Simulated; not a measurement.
# Li2SnI, PBE: a self-consistent calculation at fixed positions

Program: an electronic-structure code (development build), plane waves with its own PAW datasets. The cell is a known structure type with other elements put in, then strained and with its atoms displaced. It was generated, and needn't be a real material.

## Input

Lengths are in Å, energies in eV and positions fractional. Keys for the starting density, mixing and convergence are left out.

```yaml
crystal:
  lattice:
    - [0.00608, 3.543385, 3.518777]
    - [3.537279, -0.020083, 3.54494]
    - [3.524752, 3.557021, -0.007556]
  atoms:
    - { symbol: Li, position: [0.533441, 0.46443, 0.493979] }
    - { symbol: Sn, position: [0.039865, 0.941015, 0.022717] }
    - { symbol: I, position: [0.729105, 0.733865, 0.797429] }
    - { symbol: Li, position: [0.264588, 0.259059, 0.158381] }
kpoints:
  mp_grid: { grid: [5, 5, 5], shift: [0.5, 0.5, 0.5] }
magnetization:
  spin_polarized: false
scf:
  occupations: { method: cold, width: 0.0334 }
  lower_state_search: "off"
hamiltonian:
  pseudopotentials: { kind: paw }
  xc: pbe
basis:
  ecutwfc: 420
```

## Result

- Free energy: -13945.7591 eV per cell, -3486.4398 eV per atom (its zero depends on the PAW datasets)
- Energy extrapolated to zero smearing: -13945.7591 eV per cell
- Valence electrons: 37
- k-points at the start of the run: 63
- Spin: not polarised

Electrons near each atom are the smooth valence density's integral over a sphere (radii in Å: Li 1.40, Sn 1.40, I 1.40). The spheres may overlap, only waves up to 11 Å⁻¹ are summed, and the values aren't ionic charges.

| Atom | Electrons |
|---|---|
| Li 1 | 2.50 |
| Sn 2 | 12.29 |
| I 3 | 15.11 |
| Li 4 | 2.62 |

Long-wave Fourier components of the smooth valence density, as its integral over the cell times exp(-iG·r), in electrons:

| h k l | d, Å | Re | Im |
|---|---|---|---|
| 0 1 0 | 4.112 | 6.03 | 13.5 |
| 0 0 1 | 4.092 | 12.8 | 8.60 |
| 1 1 1 | 4.081 | 6.35 | -10.8 |
| 1 0 0 | 4.071 | 6.01 | 8.12 |
| 1 0 1 | 3.560 | -2.56 | -2.95 |
| 1 1 0 | 3.535 | -1.93 | -1.23 |
| 0 1 1 | 3.528 | -2.01 | 3.88 |
| 0 1 -1 | 2.521 | 16.7 | 5.97 |
| 1 -1 0 | 2.508 | 17.2 | -4.42 |
| 1 2 1 | 2.504 | 17.9 | 3.62 |
| 1 1 2 | 2.504 | 17.1 | -2.61 |
| 2 1 1 | 2.497 | 18.2 | -0.98 |
| 1 0 -1 | 2.491 | 17.3 | 1.39 |
| 1 -1 1 | 2.151 | 5.38 | 2.16 |

This state isn't known to be the ground state.
